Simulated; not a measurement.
# H2BaGa2, r2SCAN with spin-orbit coupling: a self-consistent calculation at fixed positions

Program: an electronic-structure code (development build), plane waves with its own PAW datasets. The cell is strained, with displaced atoms. It was generated, and needn't be a real material.

## Input

Lengths are in Å, energies in eV and positions fractional. Keys for the starting density, mixing and convergence are left out.

```yaml
crystal:
  lattice:
    - [2.306719, 3.999652, 0.018133]
    - [-2.33737, 4.017348, -0.10151]
    - [0.129431, -0.052076, 5.019839]
  atoms:
    - { symbol: H, position: [0.33297, 0.311286, 0.098281] }
    - { symbol: H, position: [0.661864, 0.707007, 0.840039] }
    - { symbol: Ba, position: [0.986114, 0.023433, 0.952483] }
    - { symbol: Ga, position: [0.362993, 0.319723, 0.459389] }
    - { symbol: Ga, position: [0.642416, 0.662005, 0.551964] }
kpoints:
  mp_grid: { grid: [5, 5, 4], shift: [0.5, 0.0, 0.5] }
magnetization:
  noncollinear: true
  spin_orbit: true
scf:
  occupations: { method: fermi_dirac, width: 0.011 }
hamiltonian:
  pseudopotentials: { kind: paw_fr }
  xc: r2scan
basis:
  ecutwfc: 500
```

## Result

- Free energy: -13560.6540 eV per cell, -2712.1308 eV per atom (its zero depends on the PAW datasets)
- Energy extrapolated to zero smearing: -13560.6540 eV per cell
- Valence electrons: 38
- k-points at the start of the run: 50
- Spin: spinor wavefunctions, with every site's spin moment under 0.01 μB

Electrons near each atom are the smooth valence density's integral over a sphere (radii in Å: H 0.66, Ba 1.40, Ga 1.40). The spheres may overlap, only waves up to 11 Å⁻¹ are summed, and the values aren't ionic charges.

| Atom | Electrons |
|---|---|
| H 1 | 0.65 |
| H 2 | 0.76 |
| Ba 3 | 7.34 |
| Ga 4 | 11.99 |
| Ga 5 | 12.29 |

Long-wave Fourier components of the smooth valence density, as its integral over the cell times exp(-iG·r), in electrons:

| h k l | d, Å | Re | Im |
|---|---|---|---|
| 0 0 1 | 5.014 | -14.2 | 2.89 |
| 0 1 0 | 4.027 | -5.32 | -1.31 |
| 1 1 0 | 4.008 | -3.76 | -0.59 |
| 1 0 0 | 4.003 | -9.01 | 0.67 |
| 0 1 -1 | 3.228 | 17.5 | -0.61 |
| 1 0 1 | 3.182 | 9.40 | 0.70 |
| 1 1 -1 | 3.162 | 3.75 | -0.81 |
| 1 1 1 | 3.100 | 15.2 | 0.96 |
| 1 0 -1 | 3.078 | 19.2 | -0.54 |
| 0 1 1 | 3.059 | 5.91 | 0.40 |
| 0 0 2 | 2.507 | 15.5 | 0.26 |
| 1 2 0 | 2.322 | 18.0 | 1.01 |
| 1 -1 0 | 2.320 | 17.9 | -0.61 |
| 2 1 0 | 2.308 | 17.5 | 0.37 |

This state isn't known to be the ground state.
